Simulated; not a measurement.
# EuScO3, r2SCAN: a self-consistent calculation at fixed positions

Program: an electronic-structure code (development build), plane waves with its own PAW datasets. The cell is a known structure type with other elements put in, at an estimated volume. It was generated, and needn't be a real material.

## Input

Lengths are in Å, energies in eV and positions fractional. Keys for the starting density, mixing and convergence are left out.

```yaml
crystal:
  lattice:
    - [2.843754, 2.878081, 0.0]
    - [2.843754, -2.878081, 0.0]
    - [0.0, 0.0, -4.051625]
  atoms:
    - { symbol: Eu, position: [0.5, 0.5, 0.0] }
    - { symbol: Sc, position: [0.0, 0.0, 0.5] }
    - { symbol: O, position: [0.0, 0.0, 0.0] }
    - { symbol: O, position: [0.5, 0.0, 0.5] }
    - { symbol: O, position: [0.0, 0.5, 0.5] }
kpoints:
  mp_grid: { grid: [5, 5, 5], shift: [0.0, 0.0, 0.0] }
magnetization:
  spin_polarized: false
scf:
  occupations: { method: fermi_dirac }
  lower_state_search: standard
hamiltonian:
  pseudopotentials: { kind: paw }
  xc: r2scan
basis:
  ecutwfc: 500
```

## Result

- Free energy: -12628.1450 eV per cell, -2525.6290 eV per atom (its zero depends on the PAW datasets)
- Energy extrapolated to zero smearing: -12628.1309 eV per cell
- Valence electrons: 46
- k-points at the start of the run: 63 (the crystal's symmetry wasn't imposed)
- Spin: not polarised

Electrons near each atom are the smooth valence density's integral over a sphere (radii in Å: Eu 1.40, Sc 1.40, O 0.95). The spheres may overlap, only waves up to 11 Å⁻¹ are summed, and the values aren't ionic charges.

| Atom | Electrons |
|---|---|
| Eu 1 | 14.37 |
| Sc 2 | 10.58 |
| O 3 | 5.72 |
| O 4 | 5.72 |
| O 5 | 5.72 |

Long-wave Fourier components of the smooth valence density, as the integral over the cell of the density times exp(-iG·r), in electrons:

| h k l | d, Å | Re | Im |
|---|---|---|---|
| 0 0 1 | 4.052 | -1.29 | 0.00 |
| 1 0 0 | 4.046 | 1.29 | 0.00 |
| 0 1 0 | 4.046 | 1.29 | 0.00 |
| 1 -1 0 | 2.878 | 10.8 | 0.00 |
| 0 1 1 | 2.863 | -10.8 | 0.00 |
| 0 1 -1 | 2.863 | -10.8 | 0.00 |
| 1 0 1 | 2.863 | -10.8 | 0.00 |
| 1 0 -1 | 2.863 | -10.8 | 0.00 |
| 1 1 0 | 2.844 | 10.7 | 0.00 |
| 1 -1 1 | 2.346 | 13.5 | 0.00 |
| 1 -1 -1 | 2.346 | 13.5 | 0.00 |
| 1 1 1 | 2.328 | 13.4 | 0.00 |
| 1 1 -1 | 2.328 | 13.4 | 0.00 |
| 0 0 2 | 2.026 | 19.4 | 0.00 |

This state isn't known to be the ground state. Spin polarisation was switched off, and a magnetic state may lie much lower.
